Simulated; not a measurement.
# I4PdCs2, a composed functional: a self-consistent calculation at fixed positions

Program: an electronic-structure code (development build), plane waves with its own PAW datasets. The cell is a known structure type with other elements put in, then strained and with its atoms displaced. It was generated, and needn't be a real material.

## Input

Lengths are in Å, energies in eV and positions fractional. Keys for the starting density, mixing and convergence are left out.

```yaml
crystal:
  lattice:
    - [8.123209, 0.171466, 0.007082]
    - [0.171466, 8.314058, 0.119942]
    - [0.004119, 0.069757, 4.687486]
  atoms:
    - { symbol: I, position: [0.237016, 0.239488, 0.026197] }
    - { symbol: I, position: [0.766527, 0.224319, 0.988676] }
    - { symbol: I, position: [0.750746, 0.775169, 0.998114] }
    - { symbol: I, position: [0.25179, 0.746684, 0.03647] }
    - { symbol: Pd, position: [0.0181, 0.012271, 0.006474] }
    - { symbol: Cs, position: [0.503728, 0.002448, 0.498266] }
    - { symbol: Cs, position: [0.012987, 0.504705, 0.48238] }
kpoints:
  mp_grid: { grid: [2, 1, 3], shift: [0, 0, 0] }
magnetization:
  spin_polarized: false
scf:
  occupations: { method: fermi_dirac }
hamiltonian:
  pseudopotentials: { kind: paw }
  xc: { exchange: pbe, correlation: pbe, exx: { coeff: 0.249 } }
basis:
  ecutwfc: 420
```

## Result

The hybrid ran on the mesh above. Its free energy and density were then corrected to a 3×2×4 mesh, by adding the change that a PBE run showed between the two meshes.

- Free energy: -48397.8124 eV per cell, -6913.9732 eV per atom (its zero depends on the PAW datasets)
- Valence electrons: 104
- k-points at the start of the run: 4
- Spin: not polarised

Electrons near each atom are the smooth valence density's integral over a sphere (radii in Å: I 1.40, Pd 1.40, Cs 1.40). The spheres may overlap, only waves up to 11 Å⁻¹ are summed, and the values aren't ionic charges.

| Atom | Electrons |
|---|---|
| I 1 | 15.13 |
| I 2 | 15.11 |
| I 3 | 15.09 |
| I 4 | 15.11 |
| Pd 5 | 17.07 |
| Cs 6 | 6.71 |
| Cs 7 | 6.71 |

Long-wave Fourier components of the smooth valence density, as its integral over the cell times exp(-iG·r), in electrons:

| h k l | d, Å | Re | Im |
|---|---|---|---|
| 0 1 0 | 8.306 | 22.6 | -1.09 |
| 1 0 0 | 8.118 | 19.5 | -2.36 |
| 1 1 0 | 5.930 | 2.89 | -0.86 |
| 1 -1 0 | 5.688 | 3.28 | 6.53 |
| 0 0 1 | 4.686 | 57.1 | -5.42 |
| 0 2 0 | 4.153 | -25.8 | -4.93 |
| 0 1 1 | 4.133 | 20.1 | -1.22 |
| 1 0 1 | 4.060 | 10.1 | -1.95 |
| 2 0 0 | 4.059 | -26.8 | -3.21 |
| 1 0 -1 | 4.057 | 22.2 | 0.21 |
| 0 1 -1 | 4.031 | 16.8 | -1.18 |
| 1 2 0 | 3.761 | 8.82 | -3.29 |
| 1 1 1 | 3.716 | 21.2 | -2.28 |
| 2 1 0 | 3.708 | 8.68 | -3.64 |

This state isn't known to be the ground state.
